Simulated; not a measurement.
# O9C3Ca2Na2, r2SCAN: a self-consistent calculation at fixed positions

Program: an electronic-structure code (development build), plane waves with its own PAW datasets. The cell is a slab in vacuum. It was generated, and needn't be a real material.

## Input

Lengths are in Å, energies in eV and positions fractional. Keys for the starting density, mixing and convergence are left out.

```yaml
crystal:
  lattice:
    - [6.487773, 0.0, 0.0]
    - [-2.622681, 5.803742, 0.0]
    - [0.0, 0.0, 17.157374]
  atoms:
    - { symbol: O, position: [0.868021, 0.272651, 0.031947] }
    - { symbol: O, position: [0.269304, 0.884692, 0.030575] }
    - { symbol: O, position: [0.852077, 0.57107, 0.254712] }
    - { symbol: O, position: [0.554215, 0.872701, 0.095573] }
    - { symbol: O, position: [0.870747, 0.569583, 0.094728] }
    - { symbol: O, position: [0.54505, 0.880097, 0.250748] }
    - { symbol: C, position: [0.862305, 0.468805, 0.030695] }
    - { symbol: C, position: [0.451663, 0.862965, 0.030549] }
    - { symbol: O, position: [0.035513, 0.057393, 0.171384] }
    - { symbol: O, position: [0.192768, 0.424508, 0.169004] }
    - { symbol: O, position: [0.382517, 0.214768, 0.174391] }
    - { symbol: C, position: [0.214986, 0.216886, 0.172911] }
    - { symbol: Ca, position: [0.197046, 0.795744, 0.174634] }
    - { symbol: Ca, position: [0.756696, 0.222053, 0.172937] }
    - { symbol: Na, position: [0.925641, 0.936101, 0.029026] }
    - { symbol: Na, position: [0.598238, 0.604121, 0.174469] }
kpoints:
  mp_grid: { grid: [3, 3, 1], shift: [0.5, 0.5, 0.0] }
magnetization:
  spin_polarized: false
scf:
  occupations: { method: fermi_dirac, width: 0.0741 }
  lower_state_search: "off"
hamiltonian:
  pseudopotentials: { kind: paw }
  xc: r2scan
basis:
  ecutwfc: 500
```

## Result

- Free energy: -12488.7686 eV per cell, -780.5480 eV per atom (its zero depends on the PAW datasets)
- Energy extrapolated to zero smearing: -12488.6417 eV per cell
- Valence electrons: 104
- k-points at the start of the run: 5
- Spin: not polarised

Electrons near each atom are the smooth valence density's integral over a sphere (radii in Å: O 0.95, C 1.06, Ca 1.40, Na 1.40). The spheres may overlap, only waves up to 11 Å⁻¹ are summed, and the values aren't ionic charges.

| Atom | Electrons |
|---|---|
| O 1 | 5.93 |
| O 2 | 5.95 |
| O 3 | 5.38 |
| O 4 | 5.92 |
| O 5 | 5.98 |
| O 6 | 5.38 |
| C 7 | 5.18 |
| C 8 | 5.15 |
| O 9 | 6.19 |
| O 10 | 5.87 |
| O 11 | 6.36 |
| C 12 | 7.06 |
| Ca 13 | 8.52 |
| Ca 14 | 8.48 |
| Na 15 | 8.25 |
| Na 16 | 8.55 |

Long-wave Fourier components of the smooth valence density, as its integral over the cell times exp(-iG·r), in electrons:

| h k l | d, Å | Re | Im |
|---|---|---|---|
| 0 0 1 | 17.157 | 60.8 | -68.5 |
| 0 0 2 | 8.579 | -9.22 | -59.7 |
| 1 0 0 | 5.912 | 6.24 | 7.51 |
| 0 1 0 | 5.804 | 6.85 | 7.51 |
| 0 0 3 | 5.719 | -24.2 | -8.15 |
| 1 0 1 | 5.590 | 11.1 | 5.15 |
| 1 0 -1 | 5.590 | 5.27 | 3.58 |
| 0 1 1 | 5.498 | 11.4 | 4.50 |
| 0 1 -1 | 5.498 | 5.09 | 3.76 |
| 1 -1 0 | 5.400 | -8.34 | -2.16 |
| 1 -1 1 | 5.151 | -8.13 | 1.62 |
| 1 -1 -1 | 5.151 | -4.67 | -2.78 |
| 1 0 2 | 4.868 | 9.62 | 1.34 |
| 1 0 -2 | 4.868 | 10.3 | 6.23 |

This state isn't known to be the ground state.
